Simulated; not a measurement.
# GeAg2S4Ga, a composed functional: a self-consistent calculation at fixed positions

Program: an electronic-structure code (development build), plane waves with its own PAW datasets. The cell is a known structure type with other elements put in, at an estimated volume. It was generated, and needn't be a real material.

## Input

Lengths are in Å, energies in eV and positions fractional. Keys for the starting density, mixing and convergence are left out.

```yaml
crystal:
  lattice:
    - [-3.298154, 3.298154, 3.872481]
    - [3.298154, -3.298154, 3.872481]
    - [3.298154, 3.298154, -3.872481]
  atoms:
    - { symbol: Ge, position: [0.5, 0.5, 0.0] }
    - { symbol: Ag, position: [0.75, 0.25, 0.5] }
    - { symbol: Ag, position: [0.25, 0.75, 0.5] }
    - { symbol: S, position: [0.5323, 0.5323, 0.3766] }
    - { symbol: S, position: [0.4677, 0.8443, 0.0] }
    - { symbol: S, position: [0.1557, 0.1557, 0.6234] }
    - { symbol: S, position: [0.8443, 0.4677, 0.0] }
    - { symbol: Ga, position: [0.0, 0.0, 0.0] }
kpoints:
  mp_grid: { grid: [4, 4, 4], shift: [0.0, 0.0, 0.0] }
magnetization:
  spin_polarized: false
scf:
  occupations: { method: cold, width: 0.0184 }
  lower_state_search: "off"
hamiltonian:
  pseudopotentials: { kind: paw }
  xc: { exchange: b88, correlation: lda }
basis:
  ecutwfc: 420
```

## Result

- Free energy: -27182.2326 eV per cell, -3397.7791 eV per atom (its zero depends on the PAW datasets)
- Energy extrapolated to zero smearing: -27182.2317 eV per cell
- Valence electrons: 89
- k-points at the start of the run: 13
- Spin: not polarised

Electrons near each atom are the smooth valence density's integral over a sphere (radii in Å: Ge 1.40, Ag 1.40, S 1.32, Ga 1.40). The spheres may overlap, only waves up to 11 Å⁻¹ are summed, and the values aren't ionic charges.

| Atom | Electrons |
|---|---|
| Ge 1 | 13.84 |
| Ag 2 | 18.12 |
| Ag 3 | 18.12 |
| S 4 | 5.50 |
| S 5 | 5.50 |
| S 6 | 5.50 |
| S 7 | 5.50 |
| Ga 8 | 11.55 |

Long-wave Fourier components of the smooth valence density, as its integral over the cell times exp(-iG·r), in electrons:

| h k l | d, Å | Re | Im |
|---|---|---|---|
| 0 1 0 | 5.022 | -4.57 | 0.00 |
| 0 1 -1 | 5.022 | -4.57 | 0.00 |
| 1 0 0 | 5.022 | -4.57 | 0.00 |
| 1 0 -1 | 5.022 | -4.57 | 0.00 |
| 0 0 1 | 4.664 | -6.68 | 0.00 |
| 1 -1 0 | 4.664 | -6.68 | 0.00 |
| 1 1 -1 | 3.873 | -13.9 | 0.00 |
| 1 -1 1 | 3.298 | 37.7 | 0.00 |
| 1 -1 -1 | 3.298 | 37.7 | 0.00 |
| 0 2 -1 | 2.979 | 43.2 | 8.40 |
| 1 1 0 | 2.979 | 43.2 | -8.40 |
| 1 1 -2 | 2.979 | 43.2 | -8.40 |
| 2 0 -1 | 2.979 | 43.2 | 8.40 |
| 0 1 1 | 2.757 | 0.84 | 5.04 |

This state isn't known to be the ground state.
